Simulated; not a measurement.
# Ag2Cl2, r2SCAN with spin-orbit coupling: a self-consistent calculation at fixed positions

Program: an electronic-structure code (development build), plane waves with its own PAW datasets. The cell is a known structure type with other elements put in, at an estimated volume. It was generated, and needn't be a real material.

## Input

Lengths are in Å, energies in eV and positions fractional. Keys for the starting density, mixing and convergence are left out.

```yaml
crystal:
  lattice:
    - [0.0, 4.243403, 0.0]
    - [4.243403, 0.0, 0.0]
    - [2.121702, 2.121702, -5.180678]
  atoms:
    - { symbol: Ag, position: [0.117, 0.117, 0.766] }
    - { symbol: Ag, position: [0.883, 0.883, 0.234] }
    - { symbol: Cl, position: [0.347, 0.347, 0.306] }
    - { symbol: Cl, position: [0.653, 0.653, 0.694] }
kpoints:
  mp_grid: { grid: [5, 5, 4], shift: [0.5, 0.5, 0.5] }
magnetization:
  noncollinear: true
  spin_orbit: true
scf:
  occupations: { method: fermi_dirac }
hamiltonian:
  pseudopotentials: { kind: paw_fr }
  xc: r2scan
basis:
  ecutwfc: 500
```

## Result

- Free energy: -17359.8423 eV per cell, -4339.9606 eV per atom (its zero depends on the PAW datasets)
- Energy extrapolated to zero smearing: -17359.8383 eV per cell
- Valence electrons: 52
- k-points at the start of the run: 30
- Spin: spinor wavefunctions, with every site's spin moment under 0.01 μB

Electrons near each atom are the smooth valence density's integral over a sphere (radii in Å: Ag 1.40, Cl 1.28). The spheres may overlap, only waves up to 11 Å⁻¹ are summed, and the values aren't ionic charges.

| Atom | Electrons |
|---|---|
| Ag 1 | 17.98 |
| Ag 2 | 17.98 |
| Cl 3 | 6.22 |
| Cl 4 | 6.22 |

Long-wave Fourier components of the smooth valence density, as its integral over the cell times exp(-iG·r), in electrons:

| h k l | d, Å | Re | Im |
|---|---|---|---|
| 0 0 1 | 5.181 | -0.61 | 0.00 |
| 0 1 0 | 3.927 | 16.5 | 0.00 |
| 0 1 1 | 3.927 | 16.5 | 0.00 |
| 1 0 0 | 3.927 | 16.5 | 0.00 |
| 1 0 1 | 3.927 | 16.5 | 0.00 |
| 1 1 1 | 3.001 | 32.4 | 0.00 |
| 1 -1 0 | 3.001 | 32.4 | 0.00 |
| 0 1 2 | 2.679 | -8.08 | 0.00 |
| 0 1 -1 | 2.679 | -8.08 | 0.00 |
| 1 0 2 | 2.679 | -8.08 | 0.00 |
| 1 0 -1 | 2.679 | -8.08 | 0.00 |
| 1 -1 1 | 2.596 | 0.42 | 0.00 |
| 1 1 2 | 2.596 | 0.42 | 0.00 |
| 1 -1 -1 | 2.596 | 0.42 | 0.00 |

This state isn't known to be the ground state.
